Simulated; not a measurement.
# Y2Co2SiC, r2SCAN: a self-consistent calculation at fixed positions

Program: an electronic-structure code (development build), plane waves with its own PAW datasets. The cell is a known structure type with other elements put in, then strained and with its atoms displaced. It was generated, and needn't be a real material.

## Input

Lengths are in Å, energies in eV and positions fractional. Keys for the starting density, mixing and convergence are left out.

```yaml
crystal:
  lattice:
    - [-2.001234, 3.002798, 4.396376]
    - [4.01974, -0.005968, 0.011802]
    - [1.992092, 2.970973, -4.378677]
  atoms:
    - { symbol: "Y", position: [0.326883, 0.791774, 0.716746] }
    - { symbol: "Y", position: [0.699707, 0.199014, 0.296117] }
    - { symbol: Co, position: [0.7897, 0.4946, 0.772] }
    - { symbol: Co, position: [0.223291, 0.506927, 0.217354] }
    - { symbol: Si, position: [0.99604, 0.989692, 0.002694] }
    - { symbol: C, position: [0.492489, 0.488804, 0.505656] }
kpoints:
  mp_grid: { grid: [4, 5, 4], shift: [0.5, 0.5, 0.0] }
magnetization:
  spin_polarized: false
scf:
  occupations: { method: gaussian, width: 0.1615 }
  lower_state_search: "off"
hamiltonian:
  pseudopotentials: { kind: paw }
  xc: r2scan
basis:
  ecutwfc: 500
```

## Result

- Free energy: -18875.9741 eV per cell, -3145.9957 eV per atom (its zero depends on the PAW datasets)
- Energy extrapolated to zero smearing: -18875.9483 eV per cell
- Valence electrons: 64
- k-points at the start of the run: 40
- Spin: not polarised

Electrons near each atom are the smooth valence density's integral over a sphere (radii in Å: Y 1.40, Co 1.39, Si 1.40, C 1.06). The spheres may overlap, only waves up to 11 Å⁻¹ are summed, and the values aren't ionic charges.

| Atom | Electrons |
|---|---|
| Y 1 | 8.81 |
| Y 2 | 8.78 |
| Co 3 | 17.42 |
| Co 4 | 17.46 |
| Si 5 | 3.40 |
| C 6 | 4.24 |

Long-wave Fourier components of the smooth valence density, as its integral over the cell times exp(-iG·r), in electrons:

| h k l | d, Å | Re | Im |
|---|---|---|---|
| 1 0 0 | 4.954 | -0.68 | 0.18 |
| 0 0 1 | 4.927 | 0.47 | 0.41 |
| 1 0 -1 | 4.393 | 23.0 | -1.33 |
| 0 1 0 | 3.664 | -25.1 | 0.19 |
| 1 -1 -1 | 3.647 | -24.2 | 1.55 |
| 1 -1 0 | 3.340 | -14.0 | 1.43 |
| 0 1 1 | 3.330 | -11.1 | 0.20 |
| 1 0 1 | 2.987 | -9.93 | -1.06 |
| 1 1 0 | 2.664 | 5.75 | 0.10 |
| 0 1 -1 | 2.661 | 5.53 | 0.99 |
| 2 -1 -1 | 2.657 | 2.66 | -0.17 |
| 1 -1 -2 | 2.643 | 7.81 | 0.08 |
| 2 0 -1 | 2.636 | 11.9 | -1.84 |
| 1 0 -2 | 2.624 | 8.68 | -0.55 |

This state isn't known to be the ground state.
